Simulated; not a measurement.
# Rh4Si4As2Sb2, RPBE: a self-consistent calculation at fixed positions

Program: an electronic-structure code (development build), plane waves with its own PAW datasets. The cell is a stack of two films. It was generated, and needn't be a real material.

## Input

Lengths are in Å, energies in eV and positions fractional. Keys for the starting density, mixing and convergence are left out.

```yaml
crystal:
  lattice:
    - [5.983979, 0.051878, 0.062263]
    - [0.888806, -4.828296, -0.005372]
    - [0.076984, 0.024222, 7.682034]
  atoms:
    - { symbol: Rh, position: [0.229611, 0.615834, 0.241296] }
    - { symbol: Rh, position: [0.577142, 0.866279, 0.067491] }
    - { symbol: Rh, position: [0.890129, 0.395867, 0.209557] }
    - { symbol: Rh, position: [0.58809, 0.115743, 0.393728] }
    - { symbol: Si, position: [0.241736, 0.099898, 0.261664] }
    - { symbol: Si, position: [0.544291, 0.332874, 0.087504] }
    - { symbol: Si, position: [0.904707, 0.88967, 0.212893] }
    - { symbol: Si, position: [0.583219, 0.67296, 0.38841] }
    - { symbol: As, position: [0.882736, 0.621787, 0.6147] }
    - { symbol: As, position: [0.377415, 0.076538, 0.863218] }
    - { symbol: Sb, position: [0.36545, 0.643183, 0.631557] }
    - { symbol: Sb, position: [0.866657, 0.13329, 0.858028] }
kpoints:
  mp_grid: { grid: [3, 4, 3], shift: [0.5, 0.5, 0.5] }
magnetization:
  spin_polarized: false
scf:
  occupations: { method: fermi_dirac }
  lower_state_search: "off"
hamiltonian:
  pseudopotentials: { kind: paw }
  xc: rpbe
basis:
  ecutwfc: 420
```

## Result

- Free energy: -50905.4406 eV per cell, -4242.1200 eV per atom (its zero depends on the PAW datasets)
- Energy extrapolated to zero smearing: -50905.3202 eV per cell
- Valence electrons: 144
- k-points at the start of the run: 18
- Spin: not polarised

Electrons near each atom are the smooth valence density's integral over a sphere (radii in Å: Rh 1.40, Si 1.40, As 1.40, Sb 1.40). The spheres may overlap, only waves up to 11 Å⁻¹ are summed, and the values aren't ionic charges.

| Atom | Electrons |
|---|---|
| Rh 1 | 16.79 |
| Rh 2 | 16.95 |
| Rh 3 | 16.72 |
| Rh 4 | 16.61 |
| Si 5 | 3.82 |
| Si 6 | 4.00 |
| Si 7 | 4.19 |
| Si 8 | 4.25 |
| As 9 | 13.82 |
| As 10 | 14.38 |
| Sb 11 | 13.17 |
| Sb 12 | 13.03 |

Long-wave Fourier components of the smooth valence density, as its integral over the cell times exp(-iG·r), in electrons:

| h k l | d, Å | Re | Im |
|---|---|---|---|
| 0 0 1 | 7.681 | 5.58 | -17.2 |
| 1 0 0 | 5.894 | -14.8 | 10.1 |
| 0 1 0 | 4.836 | 2.31 | 5.51 |
| 1 0 1 | 4.724 | 1.12 | 1.56 |
| 1 0 -1 | 4.629 | -4.39 | 0.76 |
| 0 1 -1 | 4.103 | 20.9 | -20.1 |
| 1 1 0 | 4.101 | -12.1 | 2.09 |
| 0 1 1 | 4.081 | 18.3 | 2.33 |
| 0 0 2 | 3.840 | -17.9 | -5.30 |
| 1 1 1 | 3.633 | 0.53 | -12.4 |
| 1 1 -1 | 3.604 | -12.3 | -17.1 |
| 1 -1 0 | 3.457 | -38.6 | 13.3 |
| 1 0 2 | 3.249 | -17.5 | 2.12 |
| 1 0 -2 | 3.187 | -19.3 | 21.2 |

This state isn't known to be the ground state.
